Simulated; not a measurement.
# Ir2P, PBE: a self-consistent calculation at fixed positions

Program: an electronic-structure code (development build), plane waves with its own PAW datasets. The cell matches entry 1011371 of the Crystallography Open Database, at 1.044 times its volume per atom.

## Input

Lengths are in Å, energies in eV and positions fractional. Keys for the starting density, mixing and convergence are left out.

```yaml
crystal:
  lattice:
    - [0.0, 2.8075252, 2.8075252]
    - [2.8075252, 0.0, 2.8075252]
    - [2.8075252, 2.8075252, 0.0]
  atoms:
    - { symbol: Ir, position: [0.25, 0.25, 0.25] }
    - { symbol: Ir, position: [0.75, 0.75, 0.75] }
    - { symbol: P, position: [0.0, 0.0, 0.0] }
kpoints:
  mp_grid: { grid: [6, 6, 6], shift: [0.0, 0.0, 0.0] }
magnetization:
  spin_polarized: false
scf:
  occupations: { method: fermi_dirac, width: 0.1089 }
  lower_state_search: "off"
hamiltonian:
  pseudopotentials: { kind: paw }
  xc: pbe
basis:
  ecutwfc: 420
```

## Result

- Free energy: -24627.4938 eV per cell, -8209.1646 eV per atom (its zero depends on the PAW datasets)
- Energy extrapolated to zero smearing: -24627.4709 eV per cell
- Valence electrons: 39
- k-points at the start of the run: 16
- Spin: not polarised

Electrons near each atom are the smooth valence density's integral over a sphere (radii in Å: Ir 1.40, P 1.39). The spheres may overlap, only waves up to 11 Å⁻¹ are summed, and the values aren't ionic charges.

| Atom | Electrons |
|---|---|
| Ir 1 | 16.24 |
| Ir 2 | 16.24 |
| P 3 | 5.55 |

Long-wave Fourier components of the smooth valence density, as its integral over the cell times exp(-iG·r), in electrons:

| h k l | d, Å | Re | Im |
|---|---|---|---|
| 0 0 1 | 3.242 | 1.99 | 0.00 |
| 0 1 0 | 3.242 | 1.99 | 0.00 |
| 1 0 0 | 3.242 | 1.99 | 0.00 |
| 1 1 1 | 3.242 | 1.99 | 0.00 |
| 0 1 1 | 2.808 | -17.1 | 0.00 |
| 1 0 1 | 2.808 | -17.1 | 0.00 |
| 1 1 0 | 2.808 | -17.1 | 0.00 |
| 0 1 -1 | 1.985 | 11.5 | 0.00 |
| 1 0 -1 | 1.985 | 11.5 | 0.00 |
| 1 1 2 | 1.985 | 11.5 | 0.00 |
| 1 2 1 | 1.985 | 11.5 | 0.00 |
| 1 -1 0 | 1.985 | 11.5 | 0.00 |
| 2 1 1 | 1.985 | 11.5 | 0.00 |
| 0 1 2 | 1.693 | -0.16 | 0.00 |

This state isn't known to be the ground state.
